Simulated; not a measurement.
# O, PBE: a self-consistent calculation at fixed positions

Program: an electronic-structure code (development build), plane waves with its own PAW datasets. The system is an isolated atom, molecule or cluster in a periodic box.

## Input

Lengths are in Å, energies in eV and positions fractional. Keys for the starting density, mixing and convergence are left out.

```yaml
crystal:
  lattice:
    - [9.584832, 0.0, 0.0]
    - [0.0, 10.479603, 0.0]
    - [0.0, 0.0, 9.125305]
  atoms:
    - { symbol: O, position: [0.474352, 0.098419, 0.297308] }
kpoints:
  mp_grid: { grid: [1, 1, 1], shift: [0.0, 0.0, 0.0] }
magnetization:
  spin_polarized: false
scf:
  occupations: { method: fermi_dirac }
  lower_state_search: "off"
hamiltonian:
  pseudopotentials: { kind: paw }
  xc: pbe
basis:
  ecutwfc: 420
```

## Result

- Free energy: -560.3394 eV per cell, -560.3394 eV per atom (its zero depends on the PAW datasets)
- Energy extrapolated to zero smearing: -560.1484 eV per cell
- Valence electrons: 6
- k-points at the start of the run: 1
- Spin: not polarised

Electrons near each atom are the smooth valence density's integral over a sphere (radii in Å: O 0.95). The spheres may overlap, only waves up to 11 Å⁻¹ are summed, and the values aren't ionic charges.

| Atom | Electrons |
|---|---|
| O 1 | 5.00 |

Long-wave Fourier components of the smooth valence density, as its integral over the cell times exp(-iG·r), in electrons:

| h k l | d, Å | Re | Im |
|---|---|---|---|
| 0 1 0 | 10.480 | 4.73 | -3.37 |
| 1 0 0 | 9.585 | -5.70 | -0.93 |
| 0 0 1 | 9.125 | -1.68 | -5.50 |
| 1 1 0 | 7.073 | -5.02 | 2.47 |
| 1 -1 0 | 7.073 | -3.98 | -3.93 |
| 0 1 1 | 6.882 | -4.42 | -3.39 |
| 0 1 -1 | 6.882 | 1.76 | 5.29 |
| 1 0 1 | 6.609 | 0.75 | 5.48 |
| 1 0 -1 | 6.609 | 2.45 | -4.96 |
| 1 1 1 | 5.590 | 3.67 | 3.91 |
| 1 1 -1 | 5.590 | -0.85 | -5.30 |
| 1 -1 1 | 5.590 | -2.49 | 4.75 |
| 1 -1 -1 | 5.590 | 4.73 | -2.54 |
| 0 2 0 | 5.240 | 1.73 | -4.99 |

This state isn't known to be the ground state.
